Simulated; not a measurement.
# Te4Se2La2S, r2SCAN: a self-consistent calculation at fixed positions

Program: an electronic-structure code (development build), plane waves with its own PAW datasets. The cell is a crystal's, with a point defect. It was generated, and needn't be a real material.

## Input

Lengths are in Å, energies in eV and positions fractional. Keys for the starting density, mixing and convergence are left out.

```yaml
crystal:
  lattice:
    - [4.443316, -0.011847, -0.035671]
    - [2.256686, -13.046614, -0.089468]
    - [0.03577, -0.024294, -4.437373]
  atoms:
    - { symbol: Te, position: [0.938923, 0.140113, 0.755443] }
    - { symbol: Te, position: [0.081919, 0.853748, 0.24257] }
    - { symbol: Te, position: [0.566759, 0.856001, 0.741519] }
    - { symbol: Te, position: [0.427423, 0.14485, 0.252043] }
    - { symbol: Se, position: [0.297227, 0.410612, 0.742147] }
    - { symbol: Se, position: [0.713669, 0.591055, 0.249353] }
    - { symbol: La, position: [0.163329, 0.649833, 0.751968] }
    - { symbol: La, position: [0.797565, 0.34861, 0.247981] }
    - { symbol: S, position: [0.076524, 0.021551, 0.106917] }
kpoints:
  mp_grid: { grid: [4, 2, 4], shift: [0.5, 0.0, 0.5] }
magnetization:
  spin_polarized: false
scf:
  occupations: { method: fermi_dirac, width: 0.0113 }
  lower_state_search: "off"
hamiltonian:
  pseudopotentials: { kind: paw }
  xc: r2scan
total_charge: -1
basis:
  ecutwfc: 500
```

## Result

- Free energy: -52366.8244 eV per cell, -5818.5360 eV per atom (its zero depends on the PAW datasets)
- Energy extrapolated to zero smearing: -52366.8222 eV per cell
- Valence electrons: 125
- k-points at the start of the run: 16
- Spin: not polarised

Electrons near each atom are the smooth valence density's integral over a sphere (radii in Å: Te 1.40, Se 1.40, La 1.40, S 1.32). The spheres may overlap, only waves up to 11 Å⁻¹ are summed, and the values aren't ionic charges.

| Atom | Electrons |
|---|---|
| Te 1 | 14.33 |
| Te 2 | 14.24 |
| Te 3 | 14.13 |
| Te 4 | 14.18 |
| Se 5 | 15.09 |
| Se 6 | 15.09 |
| La 7 | 8.14 |
| La 8 | 8.14 |
| S 9 | 5.81 |

Long-wave Fourier components of the smooth valence density, as its integral over the cell times exp(-iG·r), in electrons:

| h k l | d, Å | Re | Im |
|---|---|---|---|
| 0 1 0 | 13.040 | 5.57 | -0.38 |
| 0 2 0 | 6.520 | -1.27 | -1.74 |
| 0 0 1 | 4.437 | 2.92 | -2.51 |
| 1 1 0 | 4.383 | 1.78 | -2.52 |
| 1 0 0 | 4.376 | 1.61 | -2.76 |
| 0 3 0 | 4.347 | -24.5 | -2.56 |
| 0 1 1 | 4.214 | 7.04 | -2.39 |
| 0 1 -1 | 4.186 | -0.01 | 1.80 |
| 1 2 0 | 3.965 | 11.4 | -5.16 |
| 1 -1 0 | 3.948 | 10.9 | -3.63 |
| 0 2 1 | 3.687 | -10.6 | -2.44 |
| 0 2 -1 | 3.650 | 15.1 | -0.73 |
| 1 3 0 | 3.391 | -14.5 | -0.16 |
| 1 -2 0 | 3.373 | -13.1 | 2.36 |

This state isn't known to be the ground state.
